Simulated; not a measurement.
# YB6, a composed functional: a self-consistent calculation at fixed positions

Program: an electronic-structure code (development build), plane waves with its own PAW datasets. The cell is strained, with displaced atoms. It was generated, and needn't be a real material.

## Input

Lengths are in Å, energies in eV and positions fractional. Keys for the starting density, mixing and convergence are left out.

```yaml
crystal:
  lattice:
    - [4.172169, 0.007501, -0.021588]
    - [0.007501, 4.11496, 0.000604]
    - [-0.021588, 0.000604, 4.188081]
  atoms:
    - { symbol: "Y", position: [0.002201, 0.013766, 0.002384] }
    - { symbol: B, position: [0.211649, 0.490767, 0.519499] }
    - { symbol: B, position: [0.513558, 0.215946, 0.496422] }
    - { symbol: B, position: [0.791994, 0.499115, 0.50529] }
    - { symbol: B, position: [0.508636, 0.801407, 0.498621] }
    - { symbol: B, position: [0.498182, 0.498449, 0.207435] }
    - { symbol: B, position: [0.513777, 0.520433, 0.807182] }
kpoints:
  mp_grid: { grid: [4, 5, 4], shift: [0.0, 0.5, 0.0] }
magnetization:
  spin_polarized: false
scf:
  occupations: { method: fermi_dirac }
  lower_state_search: "off"
hamiltonian:
  pseudopotentials: { kind: paw }
  xc: { exchange: { rpbe: 0.79, slater: 0.21 }, correlation: pbesol }
basis:
  ecutwfc: 420
```

## Result

- Free energy: -4764.3814 eV per cell, -680.6259 eV per atom (its zero depends on the PAW datasets)
- Energy extrapolated to zero smearing: -4764.3715 eV per cell
- Valence electrons: 29
- k-points at the start of the run: 42
- Spin: not polarised

Electrons near each atom are the smooth valence density's integral over a sphere (radii in Å: Y 1.40, B 1.15). The spheres may overlap, only waves up to 11 Å⁻¹ are summed, and the values aren't ionic charges.

| Atom | Electrons |
|---|---|
| Y 1 | 8.69 |
| B 2 | 3.52 |
| B 3 | 3.72 |
| B 4 | 3.66 |
| B 5 | 3.57 |
| B 6 | 3.62 |
| B 7 | 3.57 |

Long-wave Fourier components of the smooth valence density, as its integral over the cell times exp(-iG·r), in electrons:

| h k l | d, Å | Re | Im |
|---|---|---|---|
| 0 0 1 | 4.188 | 0.10 | 0.09 |
| 1 0 0 | 4.172 | -0.13 | 0.34 |
| 0 1 0 | 4.115 | -0.07 | -0.57 |
| 1 0 -1 | 2.971 | 6.35 | -0.33 |
| 1 0 1 | 2.941 | 6.25 | -0.16 |
| 0 1 1 | 2.936 | 5.97 | -0.48 |
| 1 1 0 | 2.935 | 6.27 | -0.71 |
| 0 1 -1 | 2.935 | 6.35 | 0.02 |
| 1 -1 0 | 2.924 | 6.33 | 0.46 |
| 1 1 -1 | 2.412 | 5.35 | -0.35 |
| 1 -1 -1 | 2.406 | 5.59 | 0.42 |
| 1 1 1 | 2.396 | 5.57 | -0.64 |
| 1 -1 1 | 2.389 | 5.24 | 0.19 |
| 0 0 2 | 2.094 | 4.66 | -0.15 |

This state isn't known to be the ground state.
